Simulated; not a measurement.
# Pt2Ce2, HSE06: a self-consistent calculation at fixed positions

Program: an electronic-structure code (development build), plane waves with its own PAW datasets. The cell matches entry 1539783 of the Crystallography Open Database, at 0.994 times its volume per atom.

## Input

Lengths are in Å, energies in eV and positions fractional. Keys for the starting density, mixing and convergence are left out.

```yaml
crystal:
  lattice:
    - [1.93778147, 5.41072093, 0.0]
    - [1.93778147, -5.41072093, 0.0]
    - [0.0, 0.0, -4.50619008]
  atoms:
    - { symbol: Pt, position: [0.414, 0.586, 0.75] }
    - { symbol: Pt, position: [0.586, 0.414, 0.25] }
    - { symbol: Ce, position: [0.1362, 0.8638, 0.75], spin: 1.0 }
    - { symbol: Ce, position: [0.8638, 0.1362, 0.25], spin: 1.0 }
kpoints:
  mp_grid: { grid: [5, 5, 4], shift: [0, 0, 0] }
magnetization:
  spin_polarized: true
scf:
  occupations: { method: fermi_dirac }
hamiltonian:
  pseudopotentials: { kind: paw }
  xc: hse06
basis:
  ecutwfc: 420
```

## Result

- Free energy: -38213.3027 eV per cell, -9553.3257 eV per atom (its zero depends on the PAW datasets)
- Energy extrapolated to zero smearing: -38213.2652 eV per cell
- Valence electrons: 60
- k-points at the start of the run: 27
- Spin: collinear
- Total spin moment of the cell: about 2.2 μB

Electrons near each atom are the smooth valence density's integral over a sphere (radii in Å: Pt 1.40, Ce 1.40). The spheres may overlap, only waves up to 11 Å⁻¹ are summed, and the values aren't ionic charges. The spin moments are the program's own, from other spheres that don't overlap.

| Atom | Electrons | Spin moment, μB |
|---|---|---|
| Pt 1 | 17.13 | -0.01 |
| Pt 2 | 17.13 | -0.01 |
| Ce 3 | 9.36 | 1.01 |
| Ce 4 | 9.36 | 1.01 |

Long-wave Fourier components of the smooth valence density, as its integral over the cell times exp(-iG·r), in electrons:

| h k l | d, Å | Re | Im |
|---|---|---|---|
| 1 -1 0 | 5.411 | 12.0 | 0.00 |
| 0 1 0 | 3.649 | -13.9 | 0.00 |
| 1 0 0 | 3.649 | -13.9 | 0.00 |
| 1 -1 1 | 3.463 | -10.5 | 0.00 |
| 1 -1 -1 | 3.463 | 10.5 | 0.00 |
| 0 1 1 | 2.836 | -16.9 | 0.00 |
| 0 1 -1 | 2.836 | 16.9 | 0.00 |
| 1 0 1 | 2.836 | 16.9 | 0.00 |
| 1 0 -1 | 2.836 | -16.9 | 0.00 |
| 2 -2 0 | 2.705 | -18.3 | 0.00 |
| 1 -2 0 | 2.640 | -4.99 | 0.00 |
| 2 -1 0 | 2.640 | -4.99 | 0.00 |
| 2 -2 1 | 2.320 | -14.8 | 0.00 |
| 2 -2 -1 | 2.320 | 14.8 | 0.00 |

This state isn't known to be the ground state. A hybrid can settle in a wrong state on a partly filled d or f shell, so these values are doubtful.
